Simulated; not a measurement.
# S, r2SCAN: a self-consistent calculation at fixed positions

Program: an electronic-structure code (development build), plane waves with its own PAW datasets. The system is an isolated atom, molecule or cluster in a periodic box.

## Input

Lengths are in Å, energies in eV and positions fractional. Keys for the starting density, mixing and convergence are left out.

```yaml
crystal:
  lattice:
    - [10.090175, 0.0, 0.0]
    - [0.0, 10.3729, 0.0]
    - [0.0, 0.0, 9.282565]
  atoms:
    - { symbol: S, position: [0.024102, 0.064098, 0.909271] }
kpoints:
  mp_grid: { grid: [1, 1, 1], shift: [0.0, 0.0, 0.0] }
magnetization:
  spin_polarized: false
scf:
  occupations: { method: cold, width: 0.0132 }
  lower_state_search: "off"
hamiltonian:
  pseudopotentials: { kind: paw }
  xc: r2scan
basis:
  ecutwfc: 500
```

## Result

- Free energy: -901.3350 eV per cell, -901.3350 eV per atom (its zero depends on the PAW datasets)
- Energy extrapolated to zero smearing: -901.3318 eV per cell
- Valence electrons: 6
- k-points at the start of the run: 1
- Spin: not polarised

Electrons near each atom are the smooth valence density's integral over a sphere (radii in Å: S 1.32). The spheres may overlap, only waves up to 11 Å⁻¹ are summed, and the values aren't ionic charges.

| Atom | Electrons |
|---|---|
| S 1 | 4.69 |

Long-wave Fourier components of the smooth valence density, as its integral over the cell times exp(-iG·r), in electrons:

| h k l | d, Å | Re | Im |
|---|---|---|---|
| 0 1 0 | 10.373 | 5.11 | -2.18 |
| 1 0 0 | 10.090 | 5.46 | -0.83 |
| 0 0 1 | 9.283 | 4.59 | 2.94 |
| 1 1 0 | 7.233 | 4.36 | -2.70 |
| 1 -1 0 | 7.233 | 4.96 | 1.27 |
| 0 1 1 | 6.917 | 4.98 | 0.84 |
| 0 1 -1 | 6.917 | 2.84 | -4.17 |
| 1 0 1 | 6.832 | 4.59 | 2.04 |
| 1 0 -1 | 6.832 | 3.78 | -3.32 |
| 1 1 1 | 5.705 | 4.66 | 0.07 |
| 1 1 -1 | 5.705 | 2.01 | -4.21 |
| 1 -1 1 | 5.705 | 3.18 | 3.41 |
| 1 -1 -1 | 5.705 | 4.43 | -1.46 |
| 0 2 0 | 5.186 | 3.07 | -3.19 |

This state isn't known to be the ground state.
